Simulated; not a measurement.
# La2Cu2P2O2, PBE: a self-consistent calculation at fixed positions

Program: an electronic-structure code (development build), plane waves with its own PAW datasets. The cell is a known structure type with other elements put in, then strained and with its atoms displaced. It was generated, and needn't be a real material.

## Input

Lengths are in Å, energies in eV and positions fractional. Keys for the starting density, mixing and convergence are left out.

```yaml
crystal:
  lattice:
    - [4.074469, -0.005632, -0.020396]
    - [-0.005632, 3.937972, -0.072814]
    - [-0.044361, -0.158371, 8.534899]
  atoms:
    - { symbol: La, position: [0.229555, 0.244016, 0.664285] }
    - { symbol: La, position: [0.724865, 0.674348, 0.32807] }
    - { symbol: Cu, position: [0.724552, 0.267055, 0.997444] }
    - { symbol: Cu, position: [0.270916, 0.742233, 0.990921] }
    - { symbol: P, position: [0.21438, 0.270904, 0.175528] }
    - { symbol: P, position: [0.791068, 0.750416, 0.807088] }
    - { symbol: O, position: [0.768352, 0.260533, 0.480552] }
    - { symbol: O, position: [0.207776, 0.777613, 0.51599] }
kpoints:
  mp_grid: { grid: [5, 5, 2], shift: [0.0, 0.0, 0.0] }
magnetization:
  spin_polarized: false
scf:
  occupations: { method: gaussian, width: 0.0318 }
  lower_state_search: "off"
hamiltonian:
  pseudopotentials: { kind: paw }
  xc: pbe
basis:
  ecutwfc: 420
```

## Result

- Free energy: -28403.5933 eV per cell, -3550.4492 eV per atom (its zero depends on the PAW datasets)
- Energy extrapolated to zero smearing: -28403.5902 eV per cell
- Valence electrons: 82
- k-points at the start of the run: 26
- Spin: not polarised

Electrons near each atom are the smooth valence density's integral over a sphere (radii in Å: La 1.40, Cu 1.40, P 1.39, O 0.95). The spheres may overlap, only waves up to 11 Å⁻¹ are summed, and the values aren't ionic charges.

| Atom | Electrons |
|---|---|
| La 1 | 8.33 |
| La 2 | 8.37 |
| Cu 3 | 18.47 |
| Cu 4 | 18.47 |
| P 5 | 4.51 |
| P 6 | 4.47 |
| O 7 | 5.67 |
| O 8 | 5.64 |

Long-wave Fourier components of the smooth valence density, as its integral over the cell times exp(-iG·r), in electrons:

| h k l | d, Å | Re | Im |
|---|---|---|---|
| 0 0 1 | 8.530 | 19.1 | 1.18 |
| 0 0 2 | 4.265 | 32.5 | 1.86 |
| 1 0 0 | 4.074 | -1.51 | 0.02 |
| 0 1 0 | 3.936 | -4.84 | -0.62 |
| 1 0 -1 | 3.691 | -12.6 | -1.57 |
| 1 0 1 | 3.662 | 0.64 | 1.19 |
| 0 1 -1 | 3.625 | -4.53 | -2.36 |
| 0 1 1 | 3.525 | 0.27 | 2.97 |
| 1 0 -2 | 2.961 | 6.94 | 0.91 |
| 0 1 -2 | 2.947 | 7.35 | 1.40 |
| 1 0 2 | 2.931 | -12.7 | -1.79 |
| 0 0 3 | 2.843 | 24.2 | 2.84 |
| 0 1 2 | 2.841 | -8.10 | -2.04 |
| 1 -1 0 | 2.835 | -25.9 | -3.49 |

This state isn't known to be the ground state.
